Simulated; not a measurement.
# Ho2S4Na2, PBE: a self-consistent calculation at fixed positions

Program: an electronic-structure code (development build), plane waves with its own PAW datasets. The cell is strained, with displaced atoms. It was generated, and needn't be a real material.

## Input

Lengths are in Å, energies in eV and positions fractional. Keys for the starting density, mixing and convergence are left out.

```yaml
crystal:
  lattice:
    - [5.967362, 3.497884, 0.049914]
    - [-1.913367, 3.366675, -0.015556]
    - [2.043859, 1.167532, 6.715987]
  atoms:
    - { symbol: Ho, position: [0.018706, 0.037724, 0.993322] }
    - { symbol: Ho, position: [0.483366, 0.502802, 0.987345] }
    - { symbol: S, position: [0.231428, 0.530624, 0.806267] }
    - { symbol: S, position: [0.771555, 0.032276, 0.748034] }
    - { symbol: S, position: [0.252331, 0.979614, 0.237103] }
    - { symbol: S, position: [0.743956, 0.49842, 0.26387] }
    - { symbol: Na, position: [0.02457, 0.483854, 0.508766] }
    - { symbol: Na, position: [0.600978, 0.974377, 0.466093] }
kpoints:
  mp_grid: { grid: [3, 5, 3], shift: [0.5, 0.5, 0.5] }
magnetization:
  spin_polarized: true
scf:
  occupations: { method: methfessel_paxton, width: 0.1809 }
hamiltonian:
  pseudopotentials: { kind: paw }
  xc: pbe
basis:
  ecutwfc: 420
```

## Result

- Free energy: -29232.3383 eV per cell, -3654.0423 eV per atom (its zero depends on the PAW datasets)
- Energy extrapolated to zero smearing: -29232.3395 eV per cell
- Valence electrons: 84
- k-points at the start of the run: 23
- Spin: collinear
- Total spin moment of the cell: about 0.0 μB

Electrons near each atom are the smooth valence density's integral over a sphere (radii in Å: Ho 1.40, S 1.32, Na 1.40). The spheres may overlap, only waves up to 11 Å⁻¹ are summed, and the values aren't ionic charges. The spin moments are the program's own, from other spheres that don't overlap.

| Atom | Electrons | Spin moment, μB |
|---|---|---|
| Ho 1 | 18.89 | -3.79 |
| Ho 2 | 18.82 | 3.78 |
| S 3 | 5.57 | -0.01 |
| S 4 | 5.36 | 0.02 |
| S 5 | 5.38 | 0.02 |
| S 6 | 5.37 | -0.01 |
| Na 7 | 8.31 | 0.00 |
| Na 8 | 8.52 | 0.00 |

Long-wave Fourier components of the smooth valence density, as the integral over the cell of the density times exp(-iG·r), in electrons:

| h k l | d, Å | Re | Im |
|---|---|---|---|
| 0 0 1 | 6.699 | 22.7 | 0.60 |
| 1 0 0 | 6.511 | 2.52 | -0.43 |
| 1 0 1 | 5.736 | -0.37 | -7.42 |
| 1 0 -1 | 4.037 | -2.23 | -11.1 |
| 0 1 0 | 3.872 | -0.56 | -2.56 |
| 1 0 2 | 3.497 | 0.98 | -5.38 |
| 2 0 1 | 3.416 | 16.9 | 10.0 |
| 0 1 -1 | 3.364 | -1.62 | -1.09 |
| 1 1 0 | 3.350 | 16.6 | -0.36 |
| 0 0 2 | 3.349 | 29.9 | 7.69 |
| 0 1 1 | 3.341 | 0.11 | -5.42 |
| 1 -1 0 | 3.306 | 15.3 | 10.0 |
| 2 0 0 | 3.255 | 24.1 | -9.07 |
| 1 1 1 | 3.219 | 29.1 | -2.72 |

This state isn't known to be the ground state. An open f shell has many self-consistent states, and a run often ends in a higher one.
